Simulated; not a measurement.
# V4As4, LDA +U with spin-orbit coupling: a self-consistent calculation at fixed positions

Program: an electronic-structure code (development build), plane waves with its own PAW datasets. The cell is a known structure type with other elements put in, at an estimated volume. It was generated, and needn't be a real material.

## Input

Lengths are in Å, energies in eV and positions fractional. Keys for the starting density, mixing and convergence are left out.

```yaml
crystal:
  lattice:
    - [5.425941, 0.0, 0.0]
    - [0.0, 6.023177, 0.0]
    - [0.0, 0.0, 3.580852]
  atoms:
    - { symbol: V, position: [0.002, 0.2003, 0.25], spin: 2, spin_axis: [0.74947, 0.52842, -0.39883] }
    - { symbol: V, position: [0.998, 0.7997, 0.75], spin: 2, spin_axis: [0.74947, 0.52842, -0.39883] }
    - { symbol: V, position: [0.498, 0.7003, 0.75], spin: 2, spin_axis: [0.74947, 0.52842, -0.39883] }
    - { symbol: V, position: [0.502, 0.2997, 0.25], spin: 2, spin_axis: [0.74947, 0.52842, -0.39883] }
    - { symbol: As, position: [0.1996, 0.5867, 0.2506] }
    - { symbol: As, position: [0.8004, 0.4133, 0.7506] }
    - { symbol: As, position: [0.3004, 0.0867, 0.7506] }
    - { symbol: As, position: [0.6996, 0.9133, 0.2506] }
kpoints:
  mp_grid: { grid: [4, 3, 5], shift: [0.5, 0.5, 0.5] }
magnetization:
  noncollinear: true
  spin_orbit: true
scf:
  occupations: { method: fermi_dirac }
hamiltonian:
  pseudopotentials: { kind: paw_fr }
  xc: lda
  hubbard:
    projectors: all-electron-ortho-atomic
    sites: [{ species: V, l: d, u: 6.99, j: 0.61 }]
basis:
  ecutwfc: 420
```

## Result

- Free energy: -30519.4355 eV per cell, -3814.9294 eV per atom (its zero depends on the PAW datasets)
- Energy extrapolated to zero smearing: -30519.3994 eV per cell
- Valence electrons: 112
- k-points at the start of the run: 60
- Spin: spinor wavefunctions
- Total spin moment of the cell: about (0.2, 0.1, 0.0) μB

Electrons near each atom are the smooth valence density's integral over a sphere (radii in Å: V 1.40, As 1.40). The spheres may overlap, only waves up to 11 Å⁻¹ are summed, and the values aren't ionic charges. The spin moments are the program's own, under a smooth weight round each atom that overlaps its neighbours', so an atom can show some of a neighbour's spin and they needn't add up to the total.

| Atom | Electrons | Spin moment (x, y, z), μB |
|---|---|---|
| V 1 | 12.60 | 0.33, 2.21, 0.00 |
| V 2 | 12.60 | -2.21, 0.20, -0.01 |
| V 3 | 12.60 | 2.23, -0.08, 0.02 |
| V 4 | 12.60 | -0.20, -2.21, 0.01 |
| As 5 | 14.59 | -0.01, 0.06, 0.00 |
| As 6 | 14.58 | -0.05, 0.01, 0.00 |
| As 7 | 14.59 | 0.05, -0.02, 0.00 |
| As 8 | 14.58 | 0.01, -0.05, 0.00 |

Eigenvalues of the Hubbard occupation matrices (spin and orbital together):

- V 1 3d: 0.04 0.05 0.10 0.17 0.18 0.31 0.35 0.85 0.90 0.95
- V 2 3d: 0.04 0.05 0.10 0.17 0.18 0.31 0.35 0.85 0.90 0.95
- V 3 3d: 0.04 0.05 0.10 0.17 0.18 0.31 0.35 0.85 0.90 0.95
- V 4 3d: 0.04 0.05 0.10 0.17 0.18 0.31 0.35 0.85 0.90 0.95

Long-wave Fourier components of the smooth valence density, as its integral over the cell times exp(-iG·r), in electrons:

| h k l | d, Å | Re | Im |
|---|---|---|---|
| 1 1 0 | 4.031 | -0.33 | 0.00 |
| 1 -1 0 | 4.031 | -0.33 | 0.00 |
| 0 1 1 | 3.078 | -11.3 | -0.07 |
| 0 1 -1 | 3.078 | 11.3 | -0.09 |
| 0 2 0 | 3.012 | -8.65 | 0.00 |
| 2 0 0 | 2.713 | 0.54 | 0.00 |
| 1 1 1 | 2.677 | 30.2 | -0.12 |
| 1 1 -1 | 2.677 | -30.2 | -0.11 |
| 1 -1 1 | 2.677 | 30.2 | -0.11 |
| 1 -1 -1 | 2.677 | -30.2 | -0.12 |
| 1 2 0 | 2.633 | -31.2 | 0.00 |
| 1 -2 0 | 2.633 | 31.2 | 0.00 |
| 2 1 0 | 2.474 | 10.2 | 0.00 |
| 2 -1 0 | 2.474 | -10.2 | 0.00 |

This state isn't known to be the ground state.
